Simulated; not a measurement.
# ClFO4, r2SCAN: a self-consistent calculation at fixed positions

Program: an electronic-structure code (development build), plane waves with its own PAW datasets. The cell is a known structure type with other elements put in, then strained and with its atoms displaced. It was generated, and needn't be a real material.

## Input

Lengths are in Å, energies in eV and positions fractional. Keys for the starting density, mixing and convergence are left out.

```yaml
crystal:
  lattice:
    - [0.016538, 3.570539, 3.549211]
    - [3.581975, 0.002913, 3.562836]
    - [3.597011, 3.5992, -0.012123]
  atoms:
    - { symbol: Cl, position: [0.467552, 0.502046, 0.52737] }
    - { symbol: F, position: [0.020133, 0.006572, 0.000606] }
    - { symbol: O, position: [0.144862, 0.138371, 0.135494] }
    - { symbol: O, position: [0.619712, 0.130518, 0.123769] }
    - { symbol: O, position: [0.128235, 0.131599, 0.630638] }
    - { symbol: O, position: [0.128994, 0.621166, 0.125499] }
kpoints:
  mp_grid: { grid: [5, 4, 4], shift: [0.5, 0.5, 0.0] }
magnetization:
  spin_polarized: false
scf:
  occupations: { method: fermi_dirac }
  lower_state_search: "off"
hamiltonian:
  pseudopotentials: { kind: paw }
  xc: r2scan
basis:
  ecutwfc: 500
```

## Result

- Free energy: -4138.5573 eV per cell, -689.7596 eV per atom (its zero depends on the PAW datasets)
- Energy extrapolated to zero smearing: -4138.3338 eV per cell
- Valence electrons: 38
- k-points at the start of the run: 40
- Spin: not polarised

Electrons near each atom are the smooth valence density's integral over a sphere (radii in Å: Cl 1.28, F 0.96, O 0.95). The spheres may overlap, only waves up to 11 Å⁻¹ are summed, and the values aren't ionic charges.

| Atom | Electrons |
|---|---|
| Cl 1 | 5.74 |
| F 2 | 6.67 |
| O 3 | 5.21 |
| O 4 | 5.19 |
| O 5 | 5.26 |
| O 6 | 5.22 |

Long-wave Fourier components of the smooth valence density, as its integral over the cell times exp(-iG·r), in electrons:

| h k l | d, Å | Re | Im |
|---|---|---|---|
| 0 0 1 | 4.150 | 8.01 | -6.29 |
| 1 1 1 | 4.131 | 7.45 | 6.66 |
| 0 1 0 | 4.127 | 7.37 | -7.78 |
| 1 0 0 | 4.106 | 7.36 | -9.31 |
| 1 0 1 | 3.583 | 8.60 | -0.49 |
| 0 1 1 | 3.581 | 8.96 | -0.97 |
| 1 1 0 | 3.562 | 8.18 | -0.01 |
| 1 1 2 | 2.544 | 6.98 | 0.60 |
| 0 1 -1 | 2.535 | 6.79 | -0.06 |
| 1 2 1 | 2.526 | 6.85 | -0.31 |
| 1 0 -1 | 2.525 | 6.56 | -0.08 |
| 1 -1 0 | 2.522 | 6.65 | 0.00 |
| 2 1 1 | 2.517 | 6.70 | -0.01 |
| 1 0 2 | 2.169 | -3.15 | -3.91 |

This state isn't known to be the ground state.
